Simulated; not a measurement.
# Cl4Os, a composed functional: a self-consistent calculation at fixed positions

Program: an electronic-structure code (development build), plane waves with its own PAW datasets. The cell is strained, with displaced atoms. It was generated, and needn't be a real material.

## Input

Lengths are in Å, energies in eV and positions fractional. Keys for the starting density, mixing and convergence are left out.

```yaml
crystal:
  lattice:
    - [4.013415, 4.143229, -0.050731]
    - [3.995182, -4.125866, 0.028275]
    - [0.010082, 0.033781, -3.545697]
  atoms:
    - { symbol: Cl, position: [0.208782, 0.806794, 0.466373] }
    - { symbol: Cl, position: [0.818701, 0.190276, 0.498443] }
    - { symbol: Os, position: [0.994314, 0.991986, 0.996178] }
    - { symbol: Cl, position: [0.27663, 0.276444, 0.991277] }
    - { symbol: Cl, position: [0.712838, 0.734168, 0.990826] }
kpoints:
  mp_grid: { grid: [3, 3, 5], shift: [0.5, 0.0, 0.5] }
magnetization:
  spin_polarized: false
scf:
  occupations: { method: fermi_dirac, width: 0.0225 }
  lower_state_search: "off"
hamiltonian:
  pseudopotentials: { kind: paw }
  xc: { exchange: { rpw86: 0.48, rpbe: 0.52 }, correlation: pbe }
basis:
  ecutwfc: 420
```

## Result

- Free energy: -15784.6533 eV per cell, -3156.9307 eV per atom (its zero depends on the PAW datasets)
- Energy extrapolated to zero smearing: -15784.6477 eV per cell
- Valence electrons: 44
- k-points at the start of the run: 23
- Spin: not polarised

Electrons near each atom are the smooth valence density's integral over a sphere (radii in Å: Cl 1.28, Os 1.40). The spheres may overlap, only waves up to 11 Å⁻¹ are summed, and the values aren't ionic charges.

| Atom | Electrons |
|---|---|
| Cl 1 | 6.25 |
| Cl 2 | 6.31 |
| Os 3 | 15.01 |
| Cl 4 | 6.24 |
| Cl 5 | 6.32 |

Long-wave Fourier components of the smooth valence density, as its integral over the cell times exp(-iG·r), in electrons:

| h k l | d, Å | Re | Im |
|---|---|---|---|
| 1 0 0 | 5.765 | 14.9 | 0.02 |
| 0 1 0 | 5.740 | 15.9 | 0.73 |
| 1 -1 0 | 4.134 | 13.8 | 1.15 |
| 1 1 0 | 4.004 | 11.5 | 0.30 |
| 0 0 1 | 3.545 | 10.4 | -0.22 |
| 1 0 1 | 3.043 | 4.66 | 0.35 |
| 0 1 -1 | 3.029 | 5.03 | 0.64 |
| 0 1 1 | 3.004 | 6.27 | 0.42 |
| 1 0 -1 | 2.997 | 5.99 | 0.48 |
| 2 0 0 | 2.882 | -2.32 | 1.07 |
| 0 2 0 | 2.870 | -2.47 | 1.18 |
| 1 -1 1 | 2.717 | 18.0 | 0.87 |
| 1 -1 -1 | 2.666 | 18.2 | -1.20 |
| 1 1 1 | 2.662 | -3.33 | 0.36 |

This state isn't known to be the ground state.
